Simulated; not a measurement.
# Sb2Co2, PBE: a self-consistent calculation at fixed positions

Program: an electronic-structure code (development build), plane waves with its own PAW datasets. The cell matches entry 1541039 of the Crystallography Open Database, at 1.003 times its volume per atom.

## Input

Lengths are in Å, energies in eV and positions fractional. Keys for the starting density, mixing and convergence are left out.

```yaml
crystal:
  lattice:
    - [3.903791, 0.0, 0.0]
    - [-1.951896, 3.380783, 0.0]
    - [0.0, 0.0, 5.177028]
  atoms:
    - { symbol: Sb, position: [0.3333, 0.6667, 0.25] }
    - { symbol: Sb, position: [0.6666, 0.3333, 0.75] }
    - { symbol: Co, position: [0.0, 0.0, 0.0] }
    - { symbol: Co, position: [0.0, 0.0, 0.5] }
kpoints:
  mp_grid: { grid: [5, 5, 4], shift: [0.0, 0.0, 0.5] }
magnetization:
  spin_polarized: false
scf:
  occupations: { method: fermi_dirac }
  lower_state_search: "off"
hamiltonian:
  pseudopotentials: { kind: paw }
  xc: pbe
basis:
  ecutwfc: 420
```

## Result

- Free energy: -23221.8764 eV per cell, -5805.4691 eV per atom (its zero depends on the PAW datasets)
- Energy extrapolated to zero smearing: -23221.8339 eV per cell
- Valence electrons: 64
- k-points at the start of the run: 18
- Spin: not polarised

Electrons near each atom are the smooth valence density's integral over a sphere (radii in Å: Sb 1.40, Co 1.39). The spheres may overlap, only waves up to 11 Å⁻¹ are summed, and the values aren't ionic charges.

| Atom | Electrons |
|---|---|
| Sb 1 | 13.28 |
| Sb 2 | 13.28 |
| Co 3 | 17.00 |
| Co 4 | 17.00 |

Long-wave Fourier components of the smooth valence density, as its integral over the cell times exp(-iG·r), in electrons:

| h k l | d, Å | Re | Im |
|---|---|---|---|
| 0 1 0 | 3.381 | 17.1 | 0.00 |
| 1 0 0 | 3.381 | 17.0 | 0.00 |
| 1 -1 0 | 3.381 | 17.0 | 0.00 |
| 0 1 1 | 2.831 | 14.6 | 0.00 |
| 0 1 -1 | 2.831 | -14.6 | 0.00 |
| 1 0 1 | 2.831 | -14.6 | 0.00 |
| 1 0 -1 | 2.831 | 14.6 | 0.00 |
| 1 -1 1 | 2.831 | 14.6 | 0.00 |
| 1 -1 -1 | 2.831 | -14.6 | 0.00 |
| 0 0 2 | 2.588 | 7.69 | 0.00 |
| 0 1 2 | 2.055 | 25.6 | 0.00 |
| 0 1 -2 | 2.055 | 25.6 | 0.00 |
| 1 0 2 | 2.055 | 25.6 | 0.00 |
| 1 0 -2 | 2.055 | 25.6 | 0.00 |

This state isn't known to be the ground state.
